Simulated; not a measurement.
# F8Zn2Pt4Ge2, PBE: a self-consistent calculation at fixed positions

Program: an electronic-structure code (development build), plane waves with its own PAW datasets. The cell is a known structure type with other elements put in, then strained and with its atoms displaced. It was generated, and needn't be a real material.

## Input

Lengths are in Å, energies in eV and positions fractional. Keys for the starting density, mixing and convergence are left out.

```yaml
crystal:
  lattice:
    - [7.400953, 0.025263, -0.037074]
    - [0.019887, 5.666683, -0.072787]
    - [-0.004092, -0.071284, 5.900432]
  atoms:
    - { symbol: F, position: [0.274038, 0.767813, 0.319894] }
    - { symbol: F, position: [0.750509, 0.249649, 0.81204] }
    - { symbol: Zn, position: [0.00229, 0.184384, 0.019357] }
    - { symbol: Zn, position: [0.488047, 0.8143, 0.533638] }
    - { symbol: F, position: [0.713193, 0.62762, 0.428309] }
    - { symbol: F, position: [0.254504, 0.374791, 0.920577] }
    - { symbol: F, position: [0.537544, 0.15533, 0.417] }
    - { symbol: F, position: [0.054359, 0.934266, 0.89147] }
    - { symbol: Pt, position: [0.747032, 0.683995, 0.975976] }
    - { symbol: Pt, position: [0.253337, 0.2858, 0.496639] }
    - { symbol: Ge, position: [0.278731, 0.694754, 0.019877] }
    - { symbol: Ge, position: [0.786791, 0.316574, 0.499586] }
    - { symbol: F, position: [0.936196, 0.187012, 0.357027] }
    - { symbol: F, position: [0.433523, 0.821221, 0.83513] }
    - { symbol: Pt, position: [0.47714, 0.178915, 0.02294] }
    - { symbol: Pt, position: [0.977335, 0.80519, 0.508115] }
kpoints:
  mp_grid: { grid: [3, 3, 3], shift: [0.5, 0.0, 0.5] }
magnetization:
  spin_polarized: false
scf:
  occupations: { method: fermi_dirac }
  lower_state_search: "off"
hamiltonian:
  pseudopotentials: { kind: paw }
  xc: pbe
basis:
  ecutwfc: 420
```

## Result

- Free energy: -71766.9304 eV per cell, -4485.4331 eV per atom (its zero depends on the PAW datasets)
- Energy extrapolated to zero smearing: -71766.7985 eV per cell
- Valence electrons: 180
- k-points at the start of the run: 14
- Spin: not polarised

Electrons near each atom are the smooth valence density's integral over a sphere (radii in Å: F 0.96, Zn 1.40, Pt 1.40, Ge 1.40). The spheres may overlap, only waves up to 11 Å⁻¹ are summed, and the values aren't ionic charges.

| Atom | Electrons |
|---|---|
| F 1 | 6.74 |
| F 2 | 6.68 |
| Zn 3 | 12.03 |
| Zn 4 | 11.48 |
| F 5 | 6.71 |
| F 6 | 6.73 |
| F 7 | 6.68 |
| F 8 | 6.81 |
| Pt 9 | 16.57 |
| Pt 10 | 16.64 |
| Ge 11 | 13.75 |
| Ge 12 | 14.51 |
| F 13 | 6.93 |
| F 14 | 6.83 |
| Pt 15 | 16.75 |
| Pt 16 | 16.67 |

Long-wave Fourier components of the smooth valence density, as its integral over the cell times exp(-iG·r), in electrons:

| h k l | d, Å | Re | Im |
|---|---|---|---|
| 1 0 0 | 7.401 | -2.81 | -2.02 |
| 0 0 1 | 5.899 | -1.94 | 1.77 |
| 0 1 0 | 5.665 | 8.01 | -2.75 |
| 1 0 -1 | 4.625 | -4.62 | -7.28 |
| 1 0 1 | 4.600 | -12.2 | -10.2 |
| 1 1 0 | 4.513 | 1.85 | -6.66 |
| 1 -1 0 | 4.484 | 0.76 | -4.45 |
| 0 1 -1 | 4.138 | 5.02 | 2.74 |
| 0 1 1 | 4.036 | -3.48 | 4.50 |
| 2 0 0 | 3.700 | -6.95 | 18.4 |
| 1 1 -1 | 3.625 | 1.02 | 3.29 |
| 1 -1 1 | 3.598 | 1.40 | 6.86 |
| 1 1 1 | 3.545 | 4.05 | 0.23 |
| 1 -1 -1 | 3.542 | 4.57 | 1.17 |

This state isn't known to be the ground state.
